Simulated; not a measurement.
# AuB, r2SCAN: a self-consistent calculation at fixed positions

Program: an electronic-structure code (development build), plane waves with its own PAW datasets. The cell is a known structure type with other elements put in, at an estimated volume, with no exact symmetry. It was generated, and needn't be a real material.

## Input

Lengths are in Å, energies in eV and positions fractional. Keys for the starting density, mixing and convergence are left out.

```yaml
crystal:
  lattice:
    - [2.89982497, -0.00172022, -0.00151491]
    - [-0.00172022, 2.90073591, 2.591e-05]
    - [-0.00151491, 2.591e-05, 2.90339199]
  atoms:
    - { symbol: Au, position: [0.033104, 0.025797, 0.025547] }
    - { symbol: B, position: [0.489488, 0.468083, 0.454505] }
kpoints:
  mp_grid: { grid: [6, 6, 6], shift: [0.0, 0.5, 0.5] }
magnetization:
  spin_polarized: false
scf:
  occupations: { method: fermi_dirac }
  lower_state_search: "off"
hamiltonian:
  pseudopotentials: { kind: paw }
  xc: r2scan
basis:
  ecutwfc: 500
```

## Result

- Free energy: -13317.2607 eV per cell, -6658.6303 eV per atom (its zero depends on the PAW datasets)
- Energy extrapolated to zero smearing: -13317.2499 eV per cell
- Valence electrons: 22
- k-points at the start of the run: 108
- Spin: not polarised

Electrons near each atom are the smooth valence density's integral over a sphere (radii in Å: Au 1.40, B 1.15). The spheres may overlap, only waves up to 11 Å⁻¹ are summed, and the values aren't ionic charges.

| Atom | Electrons |
|---|---|
| Au 1 | 18.08 |
| B 2 | 2.52 |

Long-wave Fourier components of the smooth valence density, as its integral over the cell times exp(-iG·r), in electrons:

| h k l | d, Å | Re | Im |
|---|---|---|---|
| 0 0 1 | 2.903 | 10.0 | -2.18 |
| 0 1 0 | 2.901 | 10.0 | -2.09 |
| 1 0 0 | 2.900 | 9.88 | -2.43 |
| 1 0 -1 | 2.053 | 7.78 | -0.44 |
| 0 1 1 | 2.052 | 7.35 | -2.18 |
| 0 1 -1 | 2.052 | 7.79 | -0.05 |
| 1 -1 0 | 2.052 | 7.78 | -0.39 |
| 1 0 1 | 2.051 | 7.25 | -2.54 |
| 1 1 0 | 2.050 | 7.25 | -2.57 |
| 1 -1 -1 | 1.676 | 4.84 | 0.61 |
| 1 -1 1 | 1.675 | 4.75 | -1.04 |
| 1 1 -1 | 1.675 | 4.74 | -1.03 |
| 1 1 1 | 1.674 | 4.21 | -2.55 |
| 0 0 2 | 1.452 | 3.24 | -1.07 |

This state isn't known to be the ground state.
